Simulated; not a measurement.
# LiCs2F6Ga, HSE06: a self-consistent calculation at fixed positions

Program: an electronic-structure code (development build), plane waves with its own PAW datasets. The cell is strained, with displaced atoms. It was generated, and needn't be a real material.

## Input

Lengths are in Å, energies in eV and positions fractional. Keys for the starting density, mixing and convergence are left out.

```yaml
crystal:
  lattice:
    - [3.105773, 5.614623, -0.035773]
    - [-3.030789, 5.571331, -0.007813]
    - [-0.022756, -0.020481, 5.017795]
  atoms:
    - { symbol: Li, position: [0.030117, 0.994105, 0.497274] }
    - { symbol: Cs, position: [0.304985, 0.362361, 0.249843] }
    - { symbol: Cs, position: [0.705245, 0.625716, 0.708691] }
    - { symbol: F, position: [0.158512, 0.133791, 0.780548] }
    - { symbol: F, position: [0.738299, 0.16846, 0.787229] }
    - { symbol: F, position: [0.141287, 0.69054, 0.761258] }
    - { symbol: F, position: [0.249643, 0.882391, 0.255403] }
    - { symbol: F, position: [0.84959, 0.904542, 0.227494] }
    - { symbol: F, position: [0.872942, 0.271826, 0.246525] }
    - { symbol: Ga, position: [0.994469, 0.003384, 0.970168] }
kpoints:
  mp_grid: { grid: [2, 2, 2], shift: [0, 0, 0] }
magnetization:
  spin_polarized: false
scf:
  occupations: { method: fermi_dirac }
hamiltonian:
  pseudopotentials: { kind: paw }
  xc: hse06
basis:
  ecutwfc: 420
```

## Result

The hybrid ran on the mesh above. Its free energy and density were then corrected to a 4×4×4 mesh, by adding the change that a PBE run showed between the two meshes.

- Free energy: -20199.3440 eV per cell, -2019.9344 eV per atom (its zero depends on the PAW datasets)
- Valence electrons: 76
- k-points at the start of the run: 8
- Spin: not polarised

Electrons near each atom are the smooth valence density's integral over a sphere (radii in Å: Li 1.40, Cs 1.40, F 0.96, Ga 1.40). The spheres may overlap, only waves up to 11 Å⁻¹ are summed, and the values aren't ionic charges.

| Atom | Electrons |
|---|---|
| Li 1 | 4.23 |
| Cs 2 | 6.69 |
| Cs 3 | 6.70 |
| F 4 | 6.76 |
| F 5 | 6.87 |
| F 6 | 6.74 |
| F 7 | 6.78 |
| F 8 | 6.77 |
| F 9 | 6.77 |
| Ga 10 | 13.66 |

Long-wave Fourier components of the smooth valence density, as its integral over the cell times exp(-iG·r), in electrons:

| h k l | d, Å | Re | Im |
|---|---|---|---|
| 1 1 0 | 5.592 | 23.2 | -0.75 |
| 1 0 0 | 5.411 | 25.5 | -0.55 |
| 0 1 0 | 5.349 | 19.8 | -3.36 |
| 0 0 1 | 5.018 | 10.9 | 1.38 |
| 1 1 -1 | 3.749 | 7.88 | 2.18 |
| 1 1 1 | 3.720 | 10.4 | 2.54 |
| 1 0 -1 | 3.701 | 10.3 | -0.14 |
| 0 1 1 | 3.667 | 9.43 | -4.85 |
| 1 0 1 | 3.658 | 8.28 | 1.69 |
| 0 1 -1 | 3.652 | 10.7 | -0.20 |
| 2 1 0 | 3.206 | 11.3 | 2.33 |
| 1 2 0 | 3.167 | 9.47 | -2.96 |
| 1 -1 0 | 3.068 | 8.62 | 0.58 |
| 2 2 0 | 2.796 | -4.73 | 1.61 |

This state isn't known to be the ground state.
